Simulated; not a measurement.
# Sb2Mg2Ag2, a composed functional: a self-consistent calculation at fixed positions

Program: an electronic-structure code (development build), plane waves with its own PAW datasets. The cell is a crystal's, with a point defect. It was generated, and needn't be a real material.

## Input

Lengths are in Å, energies in eV and positions fractional. Keys for the starting density, mixing and convergence are left out.

```yaml
crystal:
  lattice:
    - [4.405082, 0.013192, 0.032125]
    - [0.013192, 4.405404, 0.022442]
    - [0.050075, 0.034982, 6.925055]
  atoms:
    - { symbol: Sb, position: [0.288498, 0.24344, 0.700455] }
    - { symbol: Mg, position: [0.714488, 0.768937, 0.245514] }
    - { symbol: Ag, position: [0.741871, 0.236395, 0.007463] }
    - { symbol: Ag, position: [0.277404, 0.751834, 0.014841] }
    - { symbol: Sb, position: [0.210566, 0.232573, 0.334204] }
    - { symbol: Mg, position: [0.768043, 0.744726, 0.683091] }
kpoints:
  mp_grid: { grid: [4, 4, 3], shift: [0.5, 0.0, 0.5] }
magnetization:
  spin_polarized: false
scf:
  occupations: { method: cold, width: 0.0109 }
  lower_state_search: "off"
hamiltonian:
  pseudopotentials: { kind: paw }
  xc: { exchange: { rpbe: 0.77, pbe: 0.23 }, correlation: lda }
basis:
  ecutwfc: 420
```

## Result

- Free energy: -32273.9724 eV per cell, -5378.9954 eV per atom (its zero depends on the PAW datasets)
- Energy extrapolated to zero smearing: -32273.9724 eV per cell
- Valence electrons: 88
- k-points at the start of the run: 24
- Spin: not polarised

Electrons near each atom are the smooth valence density's integral over a sphere (radii in Å: Sb 1.40, Mg 1.40, Ag 1.40). The spheres may overlap, only waves up to 11 Å⁻¹ are summed, and the values aren't ionic charges.

| Atom | Electrons |
|---|---|
| Sb 1 | 13.27 |
| Mg 2 | 9.02 |
| Ag 3 | 18.11 |
| Ag 4 | 18.10 |
| Sb 5 | 13.22 |
| Mg 6 | 8.81 |

Long-wave Fourier components of the smooth valence density, as the integral over the cell of the density times exp(-iG·r), in electrons:

| h k l | d, Å | Re | Im |
|---|---|---|---|
| 0 0 1 | 6.924 | 20.5 | -2.08 |
| 0 1 0 | 4.405 | 3.95 | -6.46 |
| 1 0 0 | 4.405 | -4.31 | -5.81 |
| 1 0 1 | 3.741 | -3.33 | 3.73 |
| 0 1 1 | 3.734 | 3.13 | 3.68 |
| 0 1 -1 | 3.700 | -1.47 | 7.27 |
| 1 0 -1 | 3.692 | -4.95 | 7.27 |
| 0 0 2 | 3.462 | 1.96 | -7.07 |
| 1 1 0 | 3.124 | -6.20 | -2.16 |
| 1 -1 0 | 3.106 | 5.89 | 2.65 |
| 1 1 1 | 2.866 | 27.8 | -2.01 |
| 1 -1 1 | 2.837 | -26.7 | 4.93 |
| 1 -1 -1 | 2.830 | -40.0 | 1.07 |
| 1 1 -1 | 2.829 | 38.4 | 2.29 |

This state isn't known to be the ground state.
